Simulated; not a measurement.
# As4S8Na4, r2SCAN: a self-consistent calculation at fixed positions

Program: an electronic-structure code (development build), plane waves with its own PAW datasets. The cell is a slab in vacuum. It was generated, and needn't be a real material.

## Input

Lengths are in Å, energies in eV and positions fractional. Keys for the starting density, mixing and convergence are left out.

```yaml
crystal:
  lattice:
    - [5.768761, 0.0, 0.0]
    - [0.153764, 10.888823, 0.0]
    - [0.0, 0.0, 15.46999]
  atoms:
    - { symbol: As, position: [0.451754, 0.148574, 0.095024] }
    - { symbol: As, position: [0.537405, 0.632293, 0.067847] }
    - { symbol: As, position: [0.499385, 0.842963, 0.250123] }
    - { symbol: As, position: [0.425202, 0.349455, 0.264641] }
    - { symbol: S, position: [0.477015, 0.135173, 0.296187] }
    - { symbol: S, position: [0.419695, 0.645151, 0.230574] }
    - { symbol: S, position: [0.457241, 0.83192, 0.0387] }
    - { symbol: S, position: [0.530935, 0.332704, 0.132587] }
    - { symbol: Na, position: [0.961672, 0.11655, 0.269534] }
    - { symbol: Na, position: [0.950005, 0.624642, 0.258216] }
    - { symbol: Na, position: [0.999396, 0.871135, 0.070993] }
    - { symbol: Na, position: [0.982467, 0.376847, 0.097793] }
    - { symbol: S, position: [0.045435, 0.373856, 0.270307] }
    - { symbol: S, position: [0.86318, 0.879458, 0.261994] }
    - { symbol: S, position: [0.882033, 0.61537, 0.083708] }
    - { symbol: S, position: [0.091745, 0.127049, 0.09781] }
kpoints:
  mp_grid: { grid: [3, 2, 1], shift: [0.5, 0.0, 0.0] }
magnetization:
  spin_polarized: false
scf:
  occupations: { method: fermi_dirac }
  lower_state_search: "off"
hamiltonian:
  pseudopotentials: { kind: paw }
  xc: r2scan
basis:
  ecutwfc: 500
```

## Result

- Free energy: -32666.4270 eV per cell, -2041.6517 eV per atom (its zero depends on the PAW datasets)
- Energy extrapolated to zero smearing: -32666.3998 eV per cell
- Valence electrons: 144
- k-points at the start of the run: 4
- Spin: not polarised

Electrons near each atom are the smooth valence density's integral over a sphere (radii in Å: As 1.40, S 1.32, Na 1.40). The spheres may overlap, only waves up to 11 Å⁻¹ are summed, and the values aren't ionic charges.

| Atom | Electrons |
|---|---|
| As 1 | 14.19 |
| As 2 | 14.27 |
| As 3 | 14.00 |
| As 4 | 14.23 |
| S 5 | 5.19 |
| S 6 | 5.34 |
| S 7 | 5.28 |
| S 8 | 5.63 |
| Na 9 | 8.28 |
| Na 10 | 8.28 |
| Na 11 | 8.22 |
| Na 12 | 8.32 |
| S 13 | 5.37 |
| S 14 | 5.36 |
| S 15 | 5.58 |
| S 16 | 5.43 |

Long-wave Fourier components of the smooth valence density, as the integral over the cell of the density times exp(-iG·r), in electrons:

| h k l | d, Å | Re | Im |
|---|---|---|---|
| 0 0 1 | 15.470 | 55.0 | -105 |
| 0 1 0 | 10.889 | -1.36 | -0.24 |
| 0 1 1 | 8.904 | -6.76 | 7.12 |
| 0 1 -1 | 8.904 | 2.86 | 4.50 |
| 0 0 2 | 7.735 | -33.2 | -46.0 |
| 0 1 2 | 6.306 | 0.71 | 11.2 |
| 0 1 -2 | 6.306 | 0.43 | 4.21 |
| 1 0 0 | 5.768 | -21.7 | -2.07 |
| 0 2 0 | 5.444 | -19.3 | -2.20 |
| 1 0 1 | 5.405 | -11.7 | 15.0 |
| 1 0 -1 | 5.405 | -7.40 | -14.4 |
| 0 0 3 | 5.157 | 11.2 | 1.45 |
| 0 2 1 | 5.136 | -4.26 | 4.91 |
| 0 2 -1 | 5.136 | -10.7 | -23.6 |

This state isn't known to be the ground state.
